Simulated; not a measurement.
# ClZr, a composed functional: a self-consistent calculation at fixed positions

Program: an electronic-structure code (development build), plane waves with its own PAW datasets. The cell is a known structure type with other elements put in, at an estimated volume. It was generated, and needn't be a real material.

## Input

Lengths are in Å, energies in eV and positions fractional. Keys for the starting density, mixing and convergence are left out.

```yaml
crystal:
  lattice:
    - [3.52202, 0.0, 0.0]
    - [0.0, 3.52202, 0.0]
    - [0.0, 0.0, 3.52202]
  atoms:
    - { symbol: Cl, position: [0.5, 0.5, 0.5] }
    - { symbol: Zr, position: [0.0, 0.0, 0.0] }
kpoints:
  mp_grid: { grid: [3, 3, 3], shift: [0, 0, 0] }
magnetization:
  spin_polarized: false
scf:
  occupations: { method: fermi_dirac }
hamiltonian:
  pseudopotentials: { kind: paw }
  xc: { exchange: pbe, correlation: pbe, exx: { coeff: 0.142 } }
basis:
  ecutwfc: 420
```

## Result

The hybrid ran on the mesh above. Its free energy and density were then corrected to a 5×5×5 mesh, by adding the change that a PBE run showed between the two meshes.

- Free energy: -5264.9887 eV per cell, -2632.4943 eV per atom (its zero depends on the PAW datasets)
- Valence electrons: 19
- k-points at the start of the run: 4
- Spin: not polarised

Electrons near each atom are the smooth valence density's integral over a sphere (radii in Å: Cl 1.28, Zr 1.40). The spheres may overlap, only waves up to 11 Å⁻¹ are summed, and the values aren't ionic charges.

| Atom | Electrons |
|---|---|
| Cl 1 | 6.20 |
| Zr 2 | 9.84 |

Long-wave Fourier components of the smooth valence density, as its integral over the cell times exp(-iG·r), in electrons:

| h k l | d, Å | Re | Im |
|---|---|---|---|
| 0 0 1 | 3.522 | 2.78 | 0.00 |
| 0 1 0 | 3.522 | 2.78 | 0.00 |
| 1 0 0 | 3.522 | 2.78 | 0.00 |
| 0 1 1 | 2.490 | 7.09 | 0.00 |
| 0 1 -1 | 2.490 | 7.09 | 0.00 |
| 1 0 1 | 2.490 | 7.09 | 0.00 |
| 1 0 -1 | 2.490 | 7.09 | 0.00 |
| 1 1 0 | 2.490 | 7.09 | 0.00 |
| 1 -1 0 | 2.490 | 7.09 | 0.00 |
| 1 1 1 | 2.033 | 1.71 | 0.00 |
| 1 1 -1 | 2.033 | 1.71 | 0.00 |
| 1 -1 1 | 2.033 | 1.71 | 0.00 |
| 1 -1 -1 | 2.033 | 1.71 | 0.00 |
| 0 0 2 | 1.761 | 3.45 | 0.00 |

This state isn't known to be the ground state.
